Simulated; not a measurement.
# F8Ta2Si2, r2SCAN: a self-consistent calculation at fixed positions

Program: an electronic-structure code (development build), plane waves with its own PAW datasets. The cell is a known structure type with other elements put in, at an estimated volume. It was generated, and needn't be a real material.

## Input

Lengths are in Å, energies in eV and positions fractional. Keys for the starting density, mixing and convergence are left out.

```yaml
crystal:
  lattice:
    - [-3.445364, 3.445364, 3.042212]
    - [3.445364, -3.445364, 3.042212]
    - [3.445364, 3.445364, -3.042212]
  atoms:
    - { symbol: F, position: [0.49, 0.32, 0.17] }
    - { symbol: F, position: [0.07, 0.4, 0.33] }
    - { symbol: F, position: [0.15, 0.32, 0.83] }
    - { symbol: F, position: [0.07, 0.74, 0.67] }
    - { symbol: F, position: [0.26, 0.93, 0.33] }
    - { symbol: F, position: [0.68, 0.51, 0.83] }
    - { symbol: F, position: [0.6, 0.93, 0.67] }
    - { symbol: F, position: [0.68, 0.85, 0.17] }
    - { symbol: Ta, position: [0.0, 0.0, 0.0] }
    - { symbol: Ta, position: [0.75, 0.25, 0.5] }
    - { symbol: Si, position: [0.5, 0.5, 0.0] }
    - { symbol: Si, position: [0.25, 0.75, 0.5] }
kpoints:
  mp_grid: { grid: [4, 4, 4], shift: [0.0, 0.0, 0.0] }
magnetization:
  spin_polarized: false
scf:
  occupations: { method: gaussian, width: 0.2305 }
  lower_state_search: "off"
hamiltonian:
  pseudopotentials: { kind: paw }
  xc: r2scan
basis:
  ecutwfc: 500
```

## Result

- Free energy: -27629.5351 eV per cell, -2302.4613 eV per atom (its zero depends on the PAW datasets)
- Energy extrapolated to zero smearing: -27629.3956 eV per cell
- Valence electrons: 90
- k-points at the start of the run: 13
- Spin: not polarised

Electrons near each atom are the smooth valence density's integral over a sphere (radii in Å: F 0.96, Ta 1.40, Si 1.40). The spheres may overlap, only waves up to 11 Å⁻¹ are summed, and the values aren't ionic charges.

| Atom | Electrons |
|---|---|
| F 1 | 6.88 |
| F 2 | 6.88 |
| F 3 | 6.88 |
| F 4 | 6.88 |
| F 5 | 6.88 |
| F 6 | 6.88 |
| F 7 | 6.88 |
| F 8 | 6.88 |
| Ta 9 | 11.22 |
| Ta 10 | 11.22 |
| Si 11 | 7.98 |
| Si 12 | 7.98 |

Long-wave Fourier components of the smooth valence density, as its integral over the cell times exp(-iG·r), in electrons:

| h k l | d, Å | Re | Im |
|---|---|---|---|
| 1 0 0 | 4.561 | 5.29 | 5.29 |
| 0 1 0 | 4.561 | 5.29 | -5.29 |
| 0 1 -1 | 4.561 | 5.29 | 5.29 |
| 1 0 -1 | 4.561 | 5.29 | -5.29 |
| 1 -1 1 | 3.445 | 28.1 | 0.00 |
| 1 -1 -1 | 3.445 | 28.1 | 0.00 |
| 0 1 -2 | 2.749 | -3.89 | 3.89 |
| 1 0 1 | 2.749 | -3.89 | 3.89 |
| 1 0 -2 | 2.749 | -3.89 | -3.89 |
| 1 -2 0 | 2.749 | -3.89 | 3.89 |
| 1 -2 1 | 2.749 | -3.89 | -3.89 |
| 2 -1 0 | 2.749 | -3.89 | 3.89 |
| 2 -1 -1 | 2.749 | -3.89 | -3.89 |
| 0 1 1 | 2.749 | -3.89 | -3.89 |

This state isn't known to be the ground state.
